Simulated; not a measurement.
# Ba3Si2C2, r2SCAN: a self-consistent calculation at fixed positions

Program: an electronic-structure code (development build), plane waves with its own PAW datasets. The cell is a known structure type with other elements put in, then strained and with its atoms displaced. It was generated, and needn't be a real material.

## Input

Lengths are in Å, energies in eV and positions fractional. Keys for the starting density, mixing and convergence are left out.

```yaml
crystal:
  lattice:
    - [-0.017537, -0.03955, 4.927184]
    - [4.094152, -0.001156, -0.01451]
    - [2.053154, 9.589763, -2.547012]
  atoms:
    - { symbol: Ba, position: [0.012026, 0.477622, 0.004655] }
    - { symbol: Si, position: [0.347055, 0.600633, 0.744886] }
    - { symbol: Si, position: [0.65545, 0.354742, 0.263626] }
    - { symbol: C, position: [0.429813, 0.039195, 0.866593] }
    - { symbol: C, position: [0.589721, 0.942327, 0.156982] }
    - { symbol: Ba, position: [0.178, 0.843148, 0.372664] }
    - { symbol: Ba, position: [0.861266, 0.182953, 0.64216] }
kpoints:
  mp_grid: { grid: [4, 5, 2], shift: [0.5, 0.0, 0.5] }
magnetization:
  spin_polarized: false
scf:
  occupations: { method: methfessel_paxton, width: 0.0133 }
  lower_state_search: "off"
hamiltonian:
  pseudopotentials: { kind: paw }
  xc: r2scan
basis:
  ecutwfc: 500
```

## Result

- Free energy: -19670.6857 eV per cell, -2810.0980 eV per atom (its zero depends on the PAW datasets)
- Energy extrapolated to zero smearing: -19670.6856 eV per cell
- Valence electrons: 46
- k-points at the start of the run: 20
- Spin: not polarised

Electrons near each atom are the smooth valence density's integral over a sphere (radii in Å: Ba 1.40, Si 1.40, C 1.06). The spheres may overlap, only waves up to 11 Å⁻¹ are summed, and the values aren't ionic charges.

| Atom | Electrons |
|---|---|
| Ba 1 | 7.33 |
| Si 2 | 3.10 |
| Si 3 | 3.14 |
| C 4 | 3.22 |
| C 5 | 3.26 |
| Ba 6 | 7.41 |
| Ba 7 | 7.42 |

Long-wave Fourier components of the smooth valence density, as its integral over the cell times exp(-iG·r), in electrons:

| h k l | d, Å | Re | Im |
|---|---|---|---|
| 0 0 1 | 9.570 | 1.47 | -0.04 |
| 1 0 -1 | 4.790 | -0.56 | -0.71 |
| 0 0 2 | 4.785 | -2.10 | 0.29 |
| 1 0 0 | 4.753 | 4.23 | -0.91 |
| 0 1 0 | 4.004 | 2.81 | -1.19 |
| 0 1 1 | 4.003 | 0.73 | -1.40 |
| 1 0 -2 | 3.930 | -3.02 | 0.18 |
| 1 0 1 | 3.869 | -2.49 | 1.18 |
| 0 1 -1 | 3.447 | -8.26 | 0.23 |
| 0 1 2 | 3.445 | -9.18 | 1.24 |
| 0 0 3 | 3.190 | 6.41 | -0.27 |
| 1 -1 -1 | 3.160 | 1.11 | 0.66 |
| 1 1 0 | 3.138 | 1.02 | -1.37 |
| 1 0 -3 | 3.046 | 14.2 | 0.73 |

This state isn't known to be the ground state.
